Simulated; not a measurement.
# K4Zr2, a composed functional: a self-consistent calculation at fixed positions

Program: an electronic-structure code (development build), plane waves with its own PAW datasets. The cell is a known structure type with other elements put in, at an estimated volume, with no exact symmetry. It was generated, and needn't be a real material.

## Input

Lengths are in Å, energies in eV and positions fractional. Keys for the starting density, mixing and convergence are left out.

```yaml
crystal:
  lattice:
    - [3.4140953, 5.92839323, -0.07522365]
    - [3.43457005, -5.94022576, 0.11457901]
    - [-0.04150148, 0.11567588, -7.16881024]
  atoms:
    - { symbol: K, position: [0.646933, 0.345749, 0.761225] }
    - { symbol: K, position: [0.347662, 0.662428, 0.249404] }
    - { symbol: Zr, position: [0.355843, 0.693413, 0.76238] }
    - { symbol: Zr, position: [0.672118, 0.3558, 0.243102] }
    - { symbol: K, position: [0.002633, 0.002074, 0.982257] }
    - { symbol: K, position: [0.989263, 0.017672, 0.489121] }
kpoints:
  mp_grid: { grid: [3, 3, 3], shift: [0.0, 0.5, 0.5] }
magnetization:
  spin_polarized: false
scf:
  occupations: { method: cold, width: 0.0116 }
  lower_state_search: "off"
hamiltonian:
  pseudopotentials: { kind: paw }
  xc: { exchange: pbe, correlation: lda }
basis:
  ecutwfc: 420
```

## Result

- Free energy: -14682.5962 eV per cell, -2447.0994 eV per atom (its zero depends on the PAW datasets)
- Energy extrapolated to zero smearing: -14682.5962 eV per cell
- Valence electrons: 60
- k-points at the start of the run: 14
- Spin: not polarised

Electrons near each atom are the smooth valence density's integral over a sphere (radii in Å: K 1.40, Zr 1.40). The spheres may overlap, only waves up to 11 Å⁻¹ are summed, and the values aren't ionic charges.

| Atom | Electrons |
|---|---|
| K 1 | 7.86 |
| K 2 | 7.86 |
| Zr 3 | 9.80 |
| Zr 4 | 9.79 |
| K 5 | 7.83 |
| K 6 | 7.83 |

Long-wave Fourier components of the smooth valence density, as its integral over the cell times exp(-iG·r), in electrons:

| h k l | d, Å | Re | Im |
|---|---|---|---|
| 0 0 1 | 7.166 | 1.83 | 0.30 |
| 0 1 0 | 5.939 | -2.77 | 0.77 |
| 1 -1 0 | 5.932 | 0.34 | 0.46 |
| 1 0 0 | 5.923 | -4.61 | 1.17 |
| 1 -1 1 | 4.643 | -3.03 | -1.56 |
| 0 1 -1 | 4.632 | 2.72 | -1.68 |
| 1 0 1 | 4.579 | 2.46 | -1.51 |
| 1 0 -1 | 4.552 | -4.20 | 0.72 |
| 0 1 1 | 4.515 | -4.06 | 2.87 |
| 1 -1 -1 | 4.499 | 1.76 | -1.23 |
| 0 0 2 | 3.583 | -13.6 | 3.27 |
| 1 -2 0 | 3.429 | 34.9 | 5.33 |
| 1 1 0 | 3.424 | 35.2 | -3.71 |
| 2 -1 0 | 3.420 | 35.1 | 1.61 |

This state isn't known to be the ground state.
